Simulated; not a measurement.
# SBeO4, a composed functional: a self-consistent calculation at fixed positions

Program: an electronic-structure code (development build), plane waves with its own PAW datasets. The cell is strained, with displaced atoms. It was generated, and needn't be a real material.

## Input

Lengths are in Å, energies in eV and positions fractional. Keys for the starting density, mixing and convergence are left out.

```yaml
crystal:
  lattice:
    - [-0.091104, 4.523098, 0.035653]
    - [4.509189, -0.091104, -0.046372]
    - [2.244674, 2.188603, -3.319819]
  atoms:
    - { symbol: S, position: [0.006917, 0.986194, 0.009301] }
    - { symbol: Be, position: [0.759688, 0.226935, 0.501035] }
    - { symbol: O, position: [0.338037, 0.996244, 0.761033] }
    - { symbol: O, position: [0.992417, 0.127778, 0.257648] }
    - { symbol: O, position: [0.895383, 0.237831, 0.757661] }
    - { symbol: O, position: [0.727748, 0.625435, 0.25708] }
kpoints:
  mp_grid: { grid: [5, 5, 5], shift: [0.0, 0.0, 0.0] }
magnetization:
  spin_polarized: false
scf:
  occupations: { method: tetrahedron }
  lower_state_search: "off"
hamiltonian:
  pseudopotentials: { kind: paw }
  xc:
    exchange: { pbe: { weight: 1.0, kappa: 1.08, mu: 0.2634 } }
    correlation: lda
basis:
  ecutwfc: 420
```

## Result

- Free energy: -3345.6648 eV per cell, -557.6108 eV per atom (its zero depends on the PAW datasets)
- Valence electrons: 32
- k-points at the start of the run: 63
- Spin: not polarised

Electrons near each atom are the smooth valence density's integral over a sphere (radii in Å: S 1.32, Be 1.31, O 0.95). The spheres may overlap, only waves up to 11 Å⁻¹ are summed, and the values aren't ionic charges.

| Atom | Electrons |
|---|---|
| S 1 | 10.36 |
| Be 2 | 5.54 |
| O 3 | 6.19 |
| O 4 | 6.07 |
| O 5 | 6.10 |
| O 6 | 6.02 |

Long-wave Fourier components of the smooth valence density, as the integral over the cell of the density times exp(-iG·r), in electrons:

| h k l | d, Å | Re | Im |
|---|---|---|---|
| 0 1 1 | 3.762 | 8.12 | 6.05 |
| 1 0 0 | 3.761 | 8.80 | 4.68 |
| 1 0 1 | 3.707 | 9.06 | -4.32 |
| 0 1 0 | 3.691 | 8.35 | -5.41 |
| 0 0 1 | 3.314 | 2.11 | -0.14 |
| 1 -1 0 | 3.257 | 3.66 | 0.56 |
| 1 1 1 | 3.129 | 2.33 | 0.04 |
| 1 -1 -1 | 2.354 | 0.40 | 9.26 |
| 1 -1 1 | 2.293 | 1.48 | -9.74 |
| 1 1 2 | 2.279 | 1.58 | 11.2 |
| 1 1 0 | 2.271 | 2.48 | -11.1 |
| 2 0 1 | 2.260 | -5.97 | -0.61 |
| 0 2 1 | 2.253 | -5.29 | 0.75 |
| 0 1 2 | 2.000 | -2.21 | 3.52 |

This state isn't known to be the ground state.
